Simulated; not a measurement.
# CaO2H2, a composed functional: a self-consistent calculation at fixed positions

Program: an electronic-structure code (development build), plane waves with its own PAW datasets. The cell matches entry 9000113 of the Crystallography Open Database, at 1.014 times its volume per atom.

## Input

Lengths are in Å, energies in eV and positions fractional. Keys for the starting density, mixing and convergence are left out.

```yaml
crystal:
  lattice:
    - [3.60950484, 0.0, 0.0]
    - [-1.80475242, 3.12592664, 0.0]
    - [0.0, 0.0, 4.92821746]
  atoms:
    - { symbol: Ca, position: [0.0, 0.0, 0.0] }
    - { symbol: O, position: [0.33333, 0.66667, 0.233] }
    - { symbol: O, position: [0.66667, 0.33333, 0.767] }
    - { symbol: H, position: [0.33333, 0.66667, 0.418] }
    - { symbol: H, position: [0.66667, 0.33333, 0.582] }
kpoints:
  mp_grid: { grid: [6, 6, 4], shift: [0.0, 0.0, 0.5] }
magnetization:
  spin_polarized: false
scf:
  occupations: { method: fermi_dirac }
  lower_state_search: "off"
hamiltonian:
  pseudopotentials: { kind: paw }
  xc: { exchange: { b88: 0.58, slater: 0.42 }, correlation: pbe }
basis:
  ecutwfc: 420
```

## Result

- Free energy: -2946.7660 eV per cell, -589.3532 eV per atom (its zero depends on the PAW datasets)
- Energy extrapolated to zero smearing: -2946.7660 eV per cell
- Valence electrons: 24
- k-points at the start of the run: 20
- Spin: not polarised

Electrons near each atom are the smooth valence density's integral over a sphere (radii in Å: Ca 1.40, O 0.95, H 0.66). The spheres may overlap, only waves up to 11 Å⁻¹ are summed, and the values aren't ionic charges.

| Atom | Electrons |
|---|---|
| Ca 1 | 8.57 |
| O 2 | 5.88 |
| O 3 | 5.88 |
| H 4 | 1.21 |
| H 5 | 1.21 |

Long-wave Fourier components of the smooth valence density, as its integral over the cell times exp(-iG·r), in electrons:

| h k l | d, Å | Re | Im |
|---|---|---|---|
| 0 0 1 | 4.928 | 7.63 | 0.00 |
| 0 1 0 | 3.126 | 0.62 | 0.00 |
| 1 0 0 | 3.126 | 0.62 | 0.00 |
| 1 -1 0 | 3.126 | 0.62 | 0.00 |
| 0 1 1 | 2.640 | 12.6 | 0.00 |
| 0 1 -1 | 2.640 | -2.55 | 0.00 |
| 1 0 1 | 2.640 | -2.55 | 0.00 |
| 1 0 -1 | 2.640 | 12.6 | 0.00 |
| 1 -1 1 | 2.640 | 12.6 | 0.00 |
| 1 -1 -1 | 2.640 | -2.55 | 0.00 |
| 0 0 2 | 2.464 | -2.65 | 0.00 |
| 0 1 2 | 1.935 | 6.71 | 0.00 |
| 0 1 -2 | 1.935 | 5.56 | 0.00 |
| 1 0 2 | 1.935 | 5.56 | 0.00 |

This state isn't known to be the ground state.
